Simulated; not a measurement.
# B4Au4Gd2, PBE: a self-consistent calculation at fixed positions

Program: an electronic-structure code (development build), plane waves with its own PAW datasets. The cell is disordered. It was generated, and needn't be a real material.

## Input

Lengths are in Å, energies in eV and positions fractional. Keys for the starting density, mixing and convergence are left out.

```yaml
crystal:
  lattice:
    - [5.643223, 0.745015, -0.781735]
    - [-0.125641, 5.583373, -0.567637]
    - [0.257478, -0.579972, 5.398695]
  atoms:
    - { symbol: B, position: [0.265051, 0.440297, 0.725099] }
    - { symbol: B, position: [0.589576, 0.951214, 0.078028] }
    - { symbol: B, position: [0.818267, 0.668415, 0.883728] }
    - { symbol: B, position: [0.707154, 0.344768, 0.742286] }
    - { symbol: Au, position: [0.462523, 0.274387, 0.379147] }
    - { symbol: Au, position: [0.495681, 0.56528, 0.065573] }
    - { symbol: Au, position: [0.930945, 0.998729, 0.562095] }
    - { symbol: Au, position: [0.18889, 0.175967, 0.966161] }
    - { symbol: Gd, position: [0.923923, 0.463853, 0.380468] }
    - { symbol: Gd, position: [0.446806, 0.812247, 0.594322] }
kpoints:
  mp_grid: { grid: [3, 4, 4], shift: [0.0, 0.5, 0.0] }
magnetization:
  spin_polarized: false
scf:
  occupations: { method: fermi_dirac }
  lower_state_search: "off"
hamiltonian:
  pseudopotentials: { kind: paw }
  xc: pbe
basis:
  ecutwfc: 420
```

## Result

- Free energy: -71866.8731 eV per cell, -7186.6873 eV per atom (its zero depends on the PAW datasets)
- Energy extrapolated to zero smearing: -71866.0629 eV per cell
- Valence electrons: 124
- k-points at the start of the run: 24
- Spin: not polarised

Electrons near each atom are the smooth valence density's integral over a sphere (radii in Å: B 1.15, Au 1.40, Gd 1.40). The spheres may overlap, only waves up to 11 Å⁻¹ are summed, and the values aren't ionic charges.

| Atom | Electrons |
|---|---|
| B 1 | 2.65 |
| B 2 | 2.48 |
| B 3 | 2.44 |
| B 4 | 2.64 |
| Au 5 | 18.19 |
| Au 6 | 18.17 |
| Au 7 | 17.93 |
| Au 8 | 17.98 |
| Gd 9 | 15.97 |
| Gd 10 | 15.98 |

Long-wave Fourier components of the smooth valence density, as its integral over the cell times exp(-iG·r), in electrons:

| h k l | d, Å | Re | Im |
|---|---|---|---|
| 1 0 0 | 5.685 | -14.0 | -7.23 |
| 0 1 0 | 5.463 | -5.05 | -13.5 |
| 0 0 1 | 5.301 | -15.8 | -4.68 |
| 0 1 -1 | 4.247 | 1.18 | -24.1 |
| 1 1 0 | 4.157 | 2.58 | -15.7 |
| 1 0 -1 | 4.041 | -12.7 | -22.4 |
| 1 -1 0 | 3.752 | 23.3 | 4.04 |
| 1 0 1 | 3.732 | -4.77 | -7.31 |
| 1 1 -1 | 3.663 | -11.0 | -18.9 |
| 0 1 1 | 3.476 | -21.2 | 16.2 |
| 1 -1 1 | 3.190 | 9.14 | 5.44 |
| 1 1 1 | 2.983 | 4.38 | -7.40 |
| 1 -1 -1 | 2.949 | 32.8 | -0.52 |
| 2 0 0 | 2.843 | 31.3 | 20.2 |

This state isn't known to be the ground state.
